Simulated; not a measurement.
# Cs4O8Li2V2, PBE: a self-consistent calculation at fixed positions

Program: an electronic-structure code (development build), plane waves with its own PAW datasets. The cell matches entry 1536671 of the Crystallography Open Database, at 0.972 times its volume per atom.

## Input

Lengths are in Å, energies in eV and positions fractional. Keys for the starting density, mixing and convergence are left out.

```yaml
crystal:
  lattice:
    - [6.047215, 0.0, 0.0]
    - [3.023608, -6.055139, 0.0]
    - [0.0, 0.0, -8.077811]
  atoms:
    - { symbol: Cs, position: [0.3936, 0.2128, 0.0489] }
    - { symbol: Cs, position: [0.6064, 0.7872, 0.5489] }
    - { symbol: O, position: [0.3626, 0.2748, 0.4132] }
    - { symbol: O, position: [0.6374, 0.7252, 0.9132] }
    - { symbol: O, position: [0.1024, 0.323, 0.7118] }
    - { symbol: O, position: [0.8976, 0.677, 0.2118] }
    - { symbol: O, position: [0.5746, 0.323, 0.7118] }
    - { symbol: O, position: [0.4254, 0.677, 0.2118] }
    - { symbol: Li, position: [0.8011, 0.3978, 0.8191] }
    - { symbol: Li, position: [0.1989, 0.6022, 0.3191] }
    - { symbol: Cs, position: [0.9317, 0.1366, 0.4074] }
    - { symbol: Cs, position: [0.0683, 0.8634, 0.9074] }
    - { symbol: O, position: [0.1617, 0.6766, 0.5609] }
    - { symbol: O, position: [0.8383, 0.3234, 0.0609] }
    - { symbol: V, position: [0.302, 0.396, 0.6059] }
    - { symbol: V, position: [0.698, 0.604, 0.1059] }
kpoints:
  mp_grid: { grid: [4, 3, 3], shift: [0.0, 0.5, 0.0] }
magnetization:
  spin_polarized: false
scf:
  occupations: { method: fermi_dirac }
  lower_state_search: "off"
hamiltonian:
  pseudopotentials: { kind: paw }
  xc: pbe
basis:
  ecutwfc: 420
```

## Result

- Free energy: -33473.0491 eV per cell, -2092.0656 eV per atom (its zero depends on the PAW datasets)
- Energy extrapolated to zero smearing: -33473.0491 eV per cell
- Valence electrons: 116
- k-points at the start of the run: 14
- Spin: not polarised

Electrons near each atom are the smooth valence density's integral over a sphere (radii in Å: Cs 1.40, O 0.95, Li 1.40, V 1.40). The spheres may overlap, only waves up to 11 Å⁻¹ are summed, and the values aren't ionic charges.

| Atom | Electrons |
|---|---|
| Cs 1 | 6.71 |
| Cs 2 | 6.71 |
| O 3 | 5.69 |
| O 4 | 5.69 |
| O 5 | 5.70 |
| O 6 | 5.70 |
| O 7 | 5.70 |
| O 8 | 5.70 |
| Li 9 | 3.76 |
| Li 10 | 3.76 |
| Cs 11 | 6.71 |
| Cs 12 | 6.71 |
| O 13 | 5.69 |
| O 14 | 5.69 |
| V 15 | 14.72 |
| V 16 | 14.72 |

Long-wave Fourier components of the smooth valence density, as its integral over the cell times exp(-iG·r), in electrons:

| h k l | d, Å | Re | Im |
|---|---|---|---|
| 0 1 0 | 6.055 | -27.2 | 0.00 |
| 1 1 0 | 5.410 | -6.35 | 0.00 |
| 1 0 0 | 5.410 | -6.35 | 0.00 |
| 0 1 1 | 4.845 | 12.2 | 10.3 |
| 0 1 -1 | 4.845 | -12.2 | 10.3 |
| 1 0 1 | 4.495 | 9.13 | 23.0 |
| 1 0 -1 | 4.495 | -9.13 | 23.0 |
| 1 1 1 | 4.495 | -9.13 | -23.0 |
| 1 1 -1 | 4.495 | 9.13 | -23.0 |
| 0 0 2 | 4.039 | 7.12 | -20.0 |
| 0 1 2 | 3.360 | 5.91 | 20.3 |
| 0 1 -2 | 3.360 | 5.91 | -20.3 |
| 1 2 0 | 3.357 | 16.8 | 0.00 |
| 1 -1 0 | 3.357 | 16.8 | 0.00 |

This state isn't known to be the ground state.
